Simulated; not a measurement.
# Ba2PdO3, a composed functional: a self-consistent calculation at fixed positions

Program: an electronic-structure code (development build), plane waves with its own PAW datasets. The cell is strained, with displaced atoms. It was generated, and needn't be a real material.

## Input

Lengths are in Å, energies in eV and positions fractional. Keys for the starting density, mixing and convergence are left out.

```yaml
crystal:
  lattice:
    - [0.010127, 0.035601, 3.771981]
    - [0.014849, -3.970452, -0.037864]
    - [6.661026, 1.943159, -1.849457]
  atoms:
    - { symbol: Ba, position: [0.347813, 0.35375, 0.707985] }
    - { symbol: Ba, position: [0.646276, 0.652556, 0.28985] }
    - { symbol: Pd, position: [0.997919, 0.997582, 0.997079] }
    - { symbol: O, position: [0.002425, 0.498536, 0.007981] }
    - { symbol: O, position: [0.164582, 0.159125, 0.302913] }
    - { symbol: O, position: [0.839873, 0.844402, 0.690219] }
kpoints:
  mp_grid: { grid: [4, 3, 2], shift: [0, 0, 0] }
magnetization:
  spin_polarized: false
scf:
  occupations: { method: cold, width: 0.0216 }
hamiltonian:
  pseudopotentials: { kind: paw }
  xc:
    exchange: pbe
    correlation: pbe
    exx: [{ coeff: 0.374, omega: 0.871 }, { coeff: 0.04 }]
basis:
  ecutwfc: 420
```

## Result

The hybrid ran on the mesh above. Its free energy and density were then corrected to a 5×5×3 mesh, by adding the change that a PBE run showed between the two meshes.

- Free energy: -20593.3658 eV per cell, -3432.2276 eV per atom (its zero depends on the PAW datasets)
- Valence electrons: 56
- k-points at the start of the run: 14
- Spin: not polarised

Electrons near each atom are the smooth valence density's integral over a sphere (radii in Å: Ba 1.40, Pd 1.40, O 0.95). The spheres may overlap, only waves up to 11 Å⁻¹ are summed, and the values aren't ionic charges.

| Atom | Electrons |
|---|---|
| Ba 1 | 7.43 |
| Ba 2 | 7.45 |
| Pd 3 | 17.69 |
| O 4 | 5.76 |
| O 5 | 5.67 |
| O 6 | 5.67 |

Long-wave Fourier components of the smooth valence density, as its integral over the cell times exp(-iG·r), in electrons:

| h k l | d, Å | Re | Im |
|---|---|---|---|
| 0 0 1 | 6.673 | 14.1 | -0.12 |
| 0 1 0 | 3.813 | 8.17 | 0.23 |
| 0 1 -1 | 3.797 | 8.23 | -0.39 |
| 1 0 0 | 3.635 | 17.9 | -0.08 |
| 1 0 -1 | 3.624 | 18.5 | -0.19 |
| 0 0 2 | 3.337 | 2.58 | -0.42 |
| 0 1 1 | 2.973 | 4.46 | 0.41 |
| 0 1 -2 | 2.951 | 4.39 | -0.48 |
| 1 0 1 | 2.885 | 12.7 | 0.15 |
| 1 0 -2 | 2.869 | 12.8 | 0.62 |
| 1 -1 0 | 2.761 | 20.9 | 0.28 |
| 1 1 -1 | 2.709 | 20.4 | -0.52 |
| 1 -1 -1 | 2.552 | 2.12 | -0.29 |
| 1 -1 1 | 2.550 | 1.67 | 0.35 |

This state isn't known to be the ground state.
